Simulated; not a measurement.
# Co4Ga2, PBE: a self-consistent calculation at fixed positions

Program: an electronic-structure code (development build), plane waves with its own PAW datasets. The cell is a known structure type with other elements put in, then strained and with its atoms displaced. It was generated, and needn't be a real material.

## Input

Lengths are in Å, energies in eV and positions fractional. Keys for the starting density, mixing and convergence are left out.

```yaml
crystal:
  lattice:
    - [3.996132, 7.144268, 0.10966]
    - [-4.030339, 7.164017, 0.019817]
    - [0.04142, 0.034463, 3.755223]
  atoms:
    - { symbol: Co, position: [0.531047, 0.482664, 0.533831] }
    - { symbol: Co, position: [0.492387, 0.987414, 0.464499] }
    - { symbol: Co, position: [0.988004, 0.532692, 0.464751] }
    - { symbol: Co, position: [0.962818, 0.049622, 0.970022] }
    - { symbol: Ga, position: [0.280672, 0.358889, 0.976058] }
    - { symbol: Ga, position: [0.695169, 0.691335, 0.892002] }
kpoints:
  mp_grid: { grid: [3, 3, 5], shift: [0.0, 0.0, 0.0] }
magnetization:
  spin_polarized: false
scf:
  occupations: { method: fermi_dirac }
  lower_state_search: "off"
hamiltonian:
  pseudopotentials: { kind: paw }
  xc: pbe
basis:
  ecutwfc: 420
```

## Result

- Free energy: -28054.4788 eV per cell, -4675.7465 eV per atom (its zero depends on the PAW datasets)
- Energy extrapolated to zero smearing: -28053.9025 eV per cell
- Valence electrons: 94
- k-points at the start of the run: 23
- Spin: not polarised

Electrons near each atom are the smooth valence density's integral over a sphere (radii in Å: Co 1.39, Ga 1.40). The spheres may overlap, only waves up to 11 Å⁻¹ are summed, and the values aren't ionic charges.

| Atom | Electrons |
|---|---|
| Co 1 | 15.76 |
| Co 2 | 15.86 |
| Co 3 | 15.98 |
| Co 4 | 15.66 |
| Ga 5 | 11.58 |
| Ga 6 | 11.67 |

Long-wave Fourier components of the smooth valence density, as its integral over the cell times exp(-iG·r), in electrons:

| h k l | d, Å | Re | Im |
|---|---|---|---|
| 1 1 0 | 7.153 | -16.6 | -1.21 |
| 0 1 0 | 7.014 | -12.3 | -0.20 |
| 1 0 0 | 6.984 | -6.48 | 6.77 |
| 1 2 0 | 4.109 | 18.0 | -18.2 |
| 2 1 0 | 4.090 | 18.3 | 9.26 |
| 1 -1 0 | 4.013 | 17.1 | 4.29 |
| 0 0 1 | 3.754 | -9.19 | 7.28 |
| 2 2 0 | 3.577 | 52.6 | -4.43 |
| 0 2 0 | 3.507 | 40.4 | -5.16 |
| 2 0 0 | 3.492 | 34.5 | 1.68 |
| 1 1 1 | 3.349 | 17.2 | 7.99 |
| 1 0 1 | 3.346 | 15.6 | -4.77 |
| 0 1 -1 | 3.324 | 18.8 | -3.03 |
| 1 1 -1 | 3.299 | 10.6 | -3.07 |

This state isn't known to be the ground state.
